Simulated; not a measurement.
# MnSb, a composed functional: a self-consistent calculation at fixed positions

Program: an electronic-structure code (development build), plane waves with its own PAW datasets. The cell is a known structure type with other elements put in, then strained and with its atoms displaced. It was generated, and needn't be a real material.

## Input

Lengths are in Å, energies in eV and positions fractional. Keys for the starting density, mixing and convergence are left out.

```yaml
crystal:
  lattice:
    - [-0.030535, 2.798076, 2.926778]
    - [2.869012, -0.127592, 3.023835]
    - [2.705145, 2.731267, 0.036275]
  atoms:
    - { symbol: Mn, position: [0.016235, 0.998118, 0.996381] }
    - { symbol: Sb, position: [0.490943, 0.494675, 0.509171] }
kpoints:
  mp_grid: { grid: [5, 5, 6], shift: [0.5, 0.5, 0.5] }
magnetization:
  spin_polarized: false
scf:
  occupations: { method: fermi_dirac }
  lower_state_search: "off"
hamiltonian:
  pseudopotentials: { kind: paw }
  xc: { exchange: { rpw86: 0.8, pbe: 0.2 }, correlation: pbe }
basis:
  ecutwfc: 420
```

## Result

- Free energy: -10441.0557 eV per cell, -5220.5278 eV per atom (its zero depends on the PAW datasets)
- Energy extrapolated to zero smearing: -10440.9355 eV per cell
- Valence electrons: 30
- k-points at the start of the run: 75
- Spin: not polarised

Electrons near each atom are the smooth valence density's integral over a sphere (radii in Å: Mn 1.40, Sb 1.40). The spheres may overlap, only waves up to 11 Å⁻¹ are summed, and the values aren't ionic charges.

| Atom | Electrons |
|---|---|
| Mn 1 | 14.14 |
| Sb 2 | 13.07 |

Long-wave Fourier components of the smooth valence density, as its integral over the cell times exp(-iG·r), in electrons:

| h k l | d, Å | Re | Im |
|---|---|---|---|
| 0 1 0 | 3.454 | 1.37 | -0.20 |
| 1 0 0 | 3.305 | 1.39 | -1.69 |
| 1 1 1 | 3.249 | 1.43 | -1.06 |
| 0 0 1 | 3.195 | 1.49 | 0.80 |
| 1 1 0 | 2.954 | 18.9 | -0.15 |
| 1 0 1 | 2.823 | 18.3 | -0.80 |
| 0 1 1 | 2.795 | 18.2 | 0.15 |
| 1 2 1 | 2.078 | 13.9 | -0.03 |
| 0 1 -1 | 2.060 | 13.8 | 0.46 |
| 1 -1 0 | 2.058 | 13.7 | -0.74 |
| 2 1 1 | 2.022 | 13.4 | -0.77 |
| 1 0 -1 | 1.986 | 13.2 | -0.28 |
| 1 1 2 | 1.922 | 12.8 | -0.46 |
| 1 2 0 | 1.810 | 1.62 | -1.14 |

This state isn't known to be the ground state.
